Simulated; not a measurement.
# Ga9Ru3Tm2, a composed functional: a self-consistent calculation at fixed positions

Program: an electronic-structure code (development build), plane waves with its own PAW datasets. The cell is a crystal's, with a point defect. It was generated, and needn't be a real material.

## Input

Lengths are in Å, energies in eV and positions fractional. Keys for the starting density, mixing and convergence are left out.

```yaml
crystal:
  lattice:
    - [6.580548, -0.067735, -0.060071]
    - [-0.067735, 6.567224, 0.04933]
    - [-0.060071, 0.04933, 6.535057]
  atoms:
    - { symbol: Ga, position: [0.490832, 0.501936, 0.517166] }
    - { symbol: Ga, position: [0.214641, 0.211209, 0.224819] }
    - { symbol: Ga, position: [0.799328, 0.215183, 0.2] }
    - { symbol: Ga, position: [0.793434, 0.775855, 0.218905] }
    - { symbol: Ga, position: [0.209961, 0.792388, 0.203448] }
    - { symbol: Ga, position: [0.202938, 0.795353, 0.795117] }
    - { symbol: Ga, position: [0.803118, 0.783048, 0.806909] }
    - { symbol: Ga, position: [0.770568, 0.214381, 0.782065] }
    - { symbol: Ga, position: [0.205119, 0.205109, 0.78437] }
    - { symbol: Ru, position: [0.507952, 0.003025, 0.011455] }
    - { symbol: Ru, position: [0.998136, 0.50253, 0.998811] }
    - { symbol: Ru, position: [0.000431, 0.009431, 0.507595] }
    - { symbol: Tm, position: [0.481757, 0.007884, 0.495045] }
    - { symbol: Tm, position: [0.495565, 0.501795, 0.999047] }
kpoints:
  mp_grid: { grid: [3, 3, 3], shift: [0.5, 0.0, 0.5] }
magnetization:
  spin_polarized: false
scf:
  occupations: { method: fermi_dirac }
  lower_state_search: "off"
hamiltonian:
  pseudopotentials: { kind: paw }
  xc:
    exchange: { pbe: { weight: 1.0, kappa: 0.568, mu: 0.1566 } }
    correlation: pbe
basis:
  ecutwfc: 420
```

## Result

- Free energy: -76900.1086 eV per cell, -5492.8649 eV per atom (its zero depends on the PAW datasets)
- Energy extrapolated to zero smearing: -76899.6444 eV per cell
- Valence electrons: 211
- k-points at the start of the run: 14
- Spin: not polarised

Electrons near each atom are the smooth valence density's integral over a sphere (radii in Å: Ga 1.40, Ru 1.40, Tm 1.40). The spheres may overlap, only waves up to 11 Å⁻¹ are summed, and the values aren't ionic charges.

| Atom | Electrons |
|---|---|
| Ga 1 | 11.73 |
| Ga 2 | 12.02 |
| Ga 3 | 12.03 |
| Ga 4 | 11.98 |
| Ga 5 | 12.06 |
| Ga 6 | 12.12 |
| Ga 7 | 12.09 |
| Ga 8 | 11.99 |
| Ga 9 | 12.04 |
| Ru 10 | 15.04 |
| Ru 11 | 15.02 |
| Ru 12 | 14.99 |
| Tm 13 | 20.90 |
| Tm 14 | 20.90 |

Long-wave Fourier components of the smooth valence density, as its integral over the cell times exp(-iG·r), in electrons:

| h k l | d, Å | Re | Im |
|---|---|---|---|
| 1 0 0 | 6.579 | -14.4 | -2.92 |
| 0 1 0 | 6.566 | 24.6 | -1.47 |
| 0 0 1 | 6.534 | 26.1 | 0.23 |
| 1 -1 0 | 4.695 | 3.33 | -5.81 |
| 1 0 -1 | 4.678 | 3.98 | 3.60 |
| 0 1 1 | 4.666 | -34.6 | 2.98 |
| 1 1 0 | 4.601 | 3.27 | -0.81 |
| 0 1 -1 | 4.597 | -35.6 | 5.44 |
| 1 0 1 | 4.595 | 3.18 | 4.92 |
| 1 -1 -1 | 3.856 | -11.6 | -0.91 |
| 1 -1 1 | 3.771 | -8.02 | 2.64 |
| 1 1 -1 | 3.766 | -4.43 | -1.60 |
| 1 1 1 | 3.757 | -8.33 | 8.06 |
| 2 0 0 | 3.289 | 8.01 | 4.66 |

This state isn't known to be the ground state.
